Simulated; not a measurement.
# O4Er2H2, a composed functional: a self-consistent calculation at fixed positions

Program: an electronic-structure code (development build), plane waves with its own PAW datasets. The cell is a known structure type with other elements put in, at an estimated volume. It was generated, and needn't be a real material.

## Input

Lengths are in Å, energies in eV and positions fractional. Keys for the starting density, mixing and convergence are left out.

```yaml
crystal:
  lattice:
    - [5.876209, 0.0, 0.0]
    - [0.0, 3.583787, 0.0]
    - [-1.412793, 0.0, 4.034293]
  atoms:
    - { symbol: O, position: [0.571, 0.75, 0.755] }
    - { symbol: O, position: [0.429, 0.25, 0.245] }
    - { symbol: Er, position: [0.1918, 0.75, 0.331] }
    - { symbol: Er, position: [0.8082, 0.25, 0.669] }
    - { symbol: O, position: [0.058, 0.75, 0.771] }
    - { symbol: O, position: [0.942, 0.25, 0.229] }
    - { symbol: H, position: [0.582, 0.75, 0.988] }
    - { symbol: H, position: [0.418, 0.25, 0.012] }
kpoints:
  mp_grid: { grid: [3, 5, 5], shift: [0.5, 0.0, 0.0] }
magnetization:
  spin_polarized: false
scf:
  occupations: { method: fermi_dirac }
  lower_state_search: "off"
hamiltonian:
  pseudopotentials: { kind: paw }
  xc: { exchange: { rpbe: 0.19, pbe: 0.81 }, correlation: lda }
total_charge: 1
basis:
  ecutwfc: 420
```

## Result

- Free energy: -26688.8434 eV per cell, -3336.1054 eV per atom (its zero depends on the PAW datasets)
- Energy extrapolated to zero smearing: -26688.3692 eV per cell
- Valence electrons: 69
- k-points at the start of the run: 24
- Spin: not polarised

Electrons near each atom are the smooth valence density's integral over a sphere (radii in Å: O 0.95, Er 1.40, H 0.66). The spheres may overlap, only waves up to 11 Å⁻¹ are summed, and the values aren't ionic charges.

| Atom | Electrons |
|---|---|
| O 1 | 5.83 |
| O 2 | 5.83 |
| Er 3 | 19.94 |
| Er 4 | 19.94 |
| O 5 | 5.65 |
| O 6 | 5.65 |
| H 7 | 1.03 |
| H 8 | 1.03 |

Long-wave Fourier components of the smooth valence density, as its integral over the cell times exp(-iG·r), in electrons:

| h k l | d, Å | Re | Im |
|---|---|---|---|
| 1 0 0 | 5.546 | 12.5 | 0.00 |
| 0 0 1 | 4.034 | -13.4 | 0.00 |
| 1 0 -1 | 3.940 | 22.2 | 0.00 |
| 1 1 0 | 3.010 | 25.9 | 0.00 |
| 1 -1 0 | 3.010 | -25.9 | 0.00 |
| 1 0 1 | 2.846 | -28.5 | 0.00 |
| 2 0 0 | 2.773 | -8.06 | 0.00 |
| 2 0 -1 | 2.748 | 14.8 | 0.00 |
| 0 1 1 | 2.679 | 6.49 | 0.00 |
| 0 1 -1 | 2.679 | -6.49 | 0.00 |
| 1 1 -1 | 2.651 | -20.5 | 0.00 |
| 1 -1 -1 | 2.651 | 20.5 | 0.00 |
| 1 1 1 | 2.228 | -3.51 | 0.00 |
| 1 -1 1 | 2.228 | 3.51 | 0.00 |

This state isn't known to be the ground state.
